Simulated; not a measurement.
# SiCl, HSE06: a self-consistent calculation at fixed positions

Program: an electronic-structure code (development build), plane waves with its own PAW datasets. The system is an isolated atom, molecule or cluster in a periodic box.

## Input

Lengths are in Å, energies in eV and positions fractional. Keys for the starting density, mixing and convergence are left out.

```yaml
crystal:
  lattice:
    - [13.266713, 0.0, 0.0]
    - [0.0, 13.266713, 0.0]
    - [0.0, 0.0, 13.266713]
  atoms:
    - { symbol: Si, position: [0.5, 0.5, 0.397948606], spin: 1.0 }
    - { symbol: Cl, position: [0.5, 0.5, 0.602051394], spin: 0.0 }
kpoints:
  mp_grid: { grid: [1, 1, 1], shift: [0, 0, 0] }
magnetization:
  spin_polarized: true
scf:
  occupations: { method: fermi_dirac }
hamiltonian:
  pseudopotentials: { kind: paw }
  xc: hse06
basis:
  ecutwfc: 420
```

## Result

- Free energy: -1713.4960 eV per cell, -856.7480 eV per atom (its zero depends on the PAW datasets)
- Energy extrapolated to zero smearing: -1713.4954 eV per cell
- Valence electrons: 11
- k-points at the start of the run: 1
- Spin: collinear
- Total spin moment of the cell: about 1.0 μB

Electrons near each atom are the smooth valence density's integral over a sphere (radii in Å: Si 1.40, Cl 1.28). The spheres may overlap, only waves up to 11 Å⁻¹ are summed, and the values aren't ionic charges. The spin moments are the program's own, from other spheres that don't overlap.

| Atom | Electrons | Spin moment, μB |
|---|---|---|
| Si 1 | 2.44 | 0.46 |
| Cl 2 | 6.07 | -0.01 |

Long-wave Fourier components of the smooth valence density, as its integral over the cell times exp(-iG·r), in electrons:

| h k l | d, Å | Re | Im |
|---|---|---|---|
| 0 0 1 | 13.267 | -8.41 | 2.21 |
| 0 1 0 | 13.267 | -10.5 | 0.00 |
| 1 0 0 | 13.267 | -10.5 | 0.00 |
| 0 1 1 | 9.381 | 8.00 | -2.16 |
| 0 1 -1 | 9.381 | 8.00 | 2.16 |
| 1 0 1 | 9.381 | 8.00 | -2.17 |
| 1 0 -1 | 9.381 | 8.00 | 2.17 |
| 1 1 0 | 9.381 | 9.87 | 0.00 |
| 1 -1 0 | 9.381 | 10.0 | 0.00 |
| 1 1 1 | 7.660 | -7.56 | 2.18 |
| 1 1 -1 | 7.660 | -7.56 | -2.18 |
| 1 -1 1 | 7.660 | -7.67 | 2.08 |
| 1 -1 -1 | 7.660 | -7.67 | -2.08 |
| 0 0 2 | 6.633 | 2.61 | -3.43 |

This state isn't known to be the ground state.
